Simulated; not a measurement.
# As2Si2Be2, PBE: a self-consistent calculation at fixed positions

Program: an electronic-structure code (development build), plane waves with its own PAW datasets. The cell is a known structure type with other elements put in, then strained and with its atoms displaced. It was generated, and needn't be a real material.

## Input

Lengths are in Å, energies in eV and positions fractional. Keys for the starting density, mixing and convergence are left out.

```yaml
crystal:
  lattice:
    - [3.310104, -0.000269, -0.006729]
    - [-0.000269, 3.304089, -0.008296]
    - [-0.015227, -0.018772, 7.513188]
  atoms:
    - { symbol: As, position: [0.246669, 0.264532, 0.611754] }
    - { symbol: As, position: [0.783344, 0.73254, 0.380704] }
    - { symbol: Si, position: [0.733824, 0.238882, 0.008707] }
    - { symbol: Si, position: [0.213855, 0.733412, 0.988142] }
    - { symbol: Be, position: [0.256095, 0.271229, 0.244688] }
    - { symbol: Be, position: [0.723789, 0.770063, 0.734153] }
kpoints:
  mp_grid: { grid: [5, 5, 3], shift: [0.5, 0.0, 0.0] }
magnetization:
  spin_polarized: false
scf:
  occupations: { method: fermi_dirac }
  lower_state_search: "off"
hamiltonian:
  pseudopotentials: { kind: paw }
  xc: pbe
basis:
  ecutwfc: 420
```

## Result

- Free energy: -11166.4905 eV per cell, -1861.0817 eV per atom (its zero depends on the PAW datasets)
- Energy extrapolated to zero smearing: -11166.4535 eV per cell
- Valence electrons: 42
- k-points at the start of the run: 38
- Spin: not polarised

Electrons near each atom are the smooth valence density's integral over a sphere (radii in Å: As 1.40, Si 1.40, Be 1.31). The spheres may overlap, only waves up to 11 Å⁻¹ are summed, and the values aren't ionic charges.

| Atom | Electrons |
|---|---|
| As 1 | 14.01 |
| As 2 | 13.99 |
| Si 3 | 3.82 |
| Si 4 | 3.81 |
| Be 5 | 1.95 |
| Be 6 | 1.89 |

Long-wave Fourier components of the smooth valence density, as its integral over the cell times exp(-iG·r), in electrons:

| h k l | d, Å | Re | Im |
|---|---|---|---|
| 0 0 1 | 7.513 | -14.4 | -0.43 |
| 0 0 2 | 3.756 | 4.48 | -0.06 |
| 1 0 0 | 3.310 | 2.48 | -0.22 |
| 0 1 0 | 3.304 | -2.21 | -0.04 |
| 1 0 -1 | 3.034 | -13.8 | 1.77 |
| 0 1 -1 | 3.030 | -10.6 | -0.08 |
| 1 0 1 | 3.025 | 10.8 | -0.92 |
| 0 1 1 | 3.019 | 13.5 | 0.55 |
| 0 0 3 | 2.504 | 11.2 | 0.75 |
| 1 0 -2 | 2.489 | 17.3 | -2.49 |
| 0 1 -2 | 2.487 | 17.2 | -0.64 |
| 1 0 2 | 2.478 | -16.7 | 0.89 |
| 0 1 2 | 2.475 | -17.5 | -0.98 |
| 1 -1 0 | 2.339 | 15.7 | -1.62 |

This state isn't known to be the ground state.
